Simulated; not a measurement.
# Co2Sb2S2, a composed functional: a self-consistent calculation at fixed positions

Program: an electronic-structure code (development build), plane waves with its own PAW datasets. The cell is strained, with displaced atoms. It was generated, and needn't be a real material.

## Input

Lengths are in Å, energies in eV and positions fractional. Keys for the starting density, mixing and convergence are left out.

```yaml
crystal:
  lattice:
    - [5.027203, 0.026642, -0.003147]
    - [0.031994, 5.901561, -0.015854]
    - [-0.00233, -0.009775, 3.671537]
  atoms:
    - { symbol: Co, position: [0.304442, 0.975919, 0.993215], spin: 3.0 }
    - { symbol: Co, position: [0.71082, 0.493512, 0.501753], spin: 3.0 }
    - { symbol: Sb, position: [0.047611, 0.369263, 0.029032] }
    - { symbol: Sb, position: [0.94518, 0.858106, 0.527638] }
    - { symbol: S, position: [0.467474, 0.63505, 0.963921] }
    - { symbol: S, position: [0.50555, 0.138438, 0.458209] }
kpoints:
  mp_grid: { grid: [4, 3, 5], shift: [0, 0, 0] }
magnetization:
  spin_polarized: true
scf:
  occupations: { method: fermi_dirac, width: 0.0926 }
hamiltonian:
  pseudopotentials: { kind: paw }
  xc:
    exchange: pbe
    correlation: pbe
    exx: { coeff: 0.247, omega: 0.332 }
basis:
  ecutwfc: 420
```

## Result

- Free energy: -25031.9034 eV per cell, -4171.9839 eV per atom (its zero depends on the PAW datasets)
- Energy extrapolated to zero smearing: -25031.8863 eV per cell
- Valence electrons: 76
- k-points at the start of the run: 31
- Spin: collinear
- Total spin moment of the cell: about 2.5 μB

Electrons near each atom are the smooth valence density's integral over a sphere (radii in Å: Co 1.39, Sb 1.40, S 1.32). The spheres may overlap, only waves up to 11 Å⁻¹ are summed, and the values aren't ionic charges. The spin moments are the program's own, from other spheres that don't overlap.

| Atom | Electrons | Spin moment, μB |
|---|---|---|
| Co 1 | 16.91 | 1.96 |
| Co 2 | 16.96 | 1.10 |
| Sb 3 | 13.08 | -0.12 |
| Sb 4 | 13.09 | -0.09 |
| S 5 | 5.51 | -0.01 |
| S 6 | 5.44 | 0.05 |

Long-wave Fourier components of the smooth valence density, as its integral over the cell times exp(-iG·r), in electrons:

| h k l | d, Å | Re | Im |
|---|---|---|---|
| 0 1 0 | 5.901 | -1.00 | 2.21 |
| 1 0 0 | 5.027 | 5.24 | 0.27 |
| 1 1 0 | 3.847 | -3.70 | -21.9 |
| 1 -1 0 | 3.807 | 0.03 | -21.6 |
| 0 0 1 | 3.671 | -0.13 | 0.53 |
| 0 1 -1 | 3.125 | 13.8 | -8.66 |
| 0 1 1 | 3.110 | 6.82 | -5.42 |
| 1 0 -1 | 2.967 | -0.56 | -29.8 |
| 1 0 1 | 2.963 | -1.42 | -30.2 |
| 0 2 0 | 2.951 | 21.2 | 16.9 |
| 1 1 -1 | 2.662 | -11.3 | -16.6 |
| 1 1 1 | 2.650 | -12.6 | -11.8 |
| 1 -1 1 | 2.646 | -13.8 | 17.6 |
| 1 -1 -1 | 2.639 | -17.4 | 13.2 |

This state isn't known to be the ground state.
